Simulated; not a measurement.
# Cr4P4, a composed functional: a self-consistent calculation at fixed positions

Program: an electronic-structure code (development build), plane waves with its own PAW datasets. The cell is strained, with displaced atoms. It was generated, and needn't be a real material.

## Input

Lengths are in Å, energies in eV and positions fractional. Keys for the starting density, mixing and convergence are left out.

```yaml
crystal:
  lattice:
    - [5.772898, -0.007708, 0.001631]
    - [-0.006963, 5.188692, 0.007564]
    - [0.000859, 0.004412, 3.04087]
  atoms:
    - { symbol: Cr, position: [0.215776, 0.986875, 0.241448] }
    - { symbol: Cr, position: [0.822849, 0.018553, 0.767495] }
    - { symbol: Cr, position: [0.650717, 0.468897, 0.736823] }
    - { symbol: Cr, position: [0.328548, 0.489958, 0.238651] }
    - { symbol: P, position: [0.65641, 0.215296, 0.278236] }
    - { symbol: P, position: [0.329482, 0.782141, 0.750447] }
    - { symbol: P, position: [0.075239, 0.293441, 0.68091] }
    - { symbol: P, position: [0.851696, 0.748293, 0.269837] }
kpoints:
  mp_grid: { grid: [3, 4, 6], shift: [0.0, 0.5, 0.0] }
magnetization:
  spin_polarized: false
scf:
  occupations: { method: methfessel_paxton, width: 0.0258 }
  lower_state_search: "off"
hamiltonian:
  pseudopotentials: { kind: paw }
  xc: { exchange: r2scan, correlation: pbe }
basis:
  ecutwfc: 500
```

## Result

- Free energy: -16561.9263 eV per cell, -2070.2408 eV per atom (its zero depends on the PAW datasets)
- Energy extrapolated to zero smearing: -16561.9263 eV per cell
- Valence electrons: 76
- k-points at the start of the run: 36
- Spin: not polarised

Electrons near each atom are the smooth valence density's integral over a sphere (radii in Å: Cr 1.40, P 1.39). The spheres may overlap, only waves up to 11 Å⁻¹ are summed, and the values aren't ionic charges.

| Atom | Electrons |
|---|---|
| Cr 1 | 14.75 |
| Cr 2 | 15.29 |
| Cr 3 | 14.79 |
| Cr 4 | 14.52 |
| P 5 | 6.39 |
| P 6 | 6.20 |
| P 7 | 5.41 |
| P 8 | 5.42 |

Long-wave Fourier components of the smooth valence density, as the integral over the cell of the density times exp(-iG·r), in electrons:

| h k l | d, Å | Re | Im |
|---|---|---|---|
| 1 0 0 | 5.773 | -3.31 | -0.73 |
| 0 1 0 | 5.189 | 0.68 | -3.39 |
| 1 -1 0 | 3.864 | 12.9 | -0.39 |
| 1 1 0 | 3.854 | 21.7 | 1.05 |
| 0 0 1 | 3.041 | 0.06 | -0.08 |
| 2 0 0 | 2.886 | -23.1 | 2.54 |
| 1 0 1 | 2.691 | -26.9 | 0.62 |
| 1 0 -1 | 2.690 | 27.3 | -2.28 |
| 0 1 1 | 2.627 | 4.39 | 0.48 |
| 0 1 -1 | 2.620 | -1.19 | 0.83 |
| 0 2 0 | 2.594 | 28.2 | 4.42 |
| 2 -1 0 | 2.525 | -1.80 | 4.60 |
| 2 1 0 | 2.519 | -9.83 | 3.75 |
| 1 -1 -1 | 2.392 | 3.70 | 1.14 |

This state isn't known to be the ground state. Spin polarisation was switched off, and a magnetic state may lie much lower.
